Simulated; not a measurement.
# Mo, PBE: a self-consistent calculation at fixed positions

Program: an electronic-structure code (development build), plane waves with its own PAW datasets. The system is an isolated atom, molecule or cluster in a periodic box.

## Input

Lengths are in Å, energies in eV and positions fractional. Keys for the starting density, mixing and convergence are left out.

```yaml
crystal:
  lattice:
    - [10.086114, 0.0, 0.0]
    - [0.0, 10.086114, 0.0]
    - [0.0, 0.0, 10.086114]
  atoms:
    - { symbol: Mo, position: [0.5, 0.5, 0.5], spin: 6.0 }
kpoints:
  mp_grid: { grid: [1, 1, 1], shift: [0.0, 0.0, 0.0] }
magnetization:
  spin_polarized: true
scf:
  occupations: { method: fermi_dirac }
hamiltonian:
  pseudopotentials: { kind: paw }
  xc: pbe
basis:
  ecutwfc: 420
```

## Result

- Free energy: -4949.7177 eV per cell, -4949.7177 eV per atom (its zero depends on the PAW datasets)
- Energy extrapolated to zero smearing: -4949.7177 eV per cell
- Valence electrons: 14
- k-points at the start of the run: 1
- Spin: collinear
- Total spin moment of the cell: about 6.0 μB

Electrons near each atom are the smooth valence density's integral over a sphere (radii in Å: Mo 1.40). The spheres may overlap, only waves up to 11 Å⁻¹ are summed, and the values aren't ionic charges. The spin moments are the program's own, from other spheres that don't overlap.

| Atom | Electrons | Spin moment, μB |
|---|---|---|
| Mo 1 | 12.23 | 5.99 |

Long-wave Fourier components of the smooth valence density, as its integral over the cell times exp(-iG·r), in electrons:

| h k l | d, Å | Re | Im |
|---|---|---|---|
| 0 0 1 | 10.086 | -13.1 | 0.00 |
| 0 1 0 | 10.086 | -13.1 | 0.00 |
| 1 0 0 | 10.086 | -13.1 | 0.00 |
| 0 1 1 | 7.132 | 12.4 | 0.00 |
| 0 1 -1 | 7.132 | 12.4 | 0.00 |
| 1 0 1 | 7.132 | 12.4 | 0.00 |
| 1 0 -1 | 7.132 | 12.4 | 0.00 |
| 1 1 0 | 7.132 | 12.4 | 0.00 |
| 1 -1 0 | 7.132 | 12.4 | 0.00 |
| 1 1 1 | 5.823 | -11.7 | 0.00 |
| 1 1 -1 | 5.823 | -11.7 | 0.00 |
| 1 -1 1 | 5.823 | -11.7 | 0.00 |
| 1 -1 -1 | 5.823 | -11.7 | 0.00 |
| 0 0 2 | 5.043 | 11.1 | 0.00 |

This state isn't known to be the ground state.
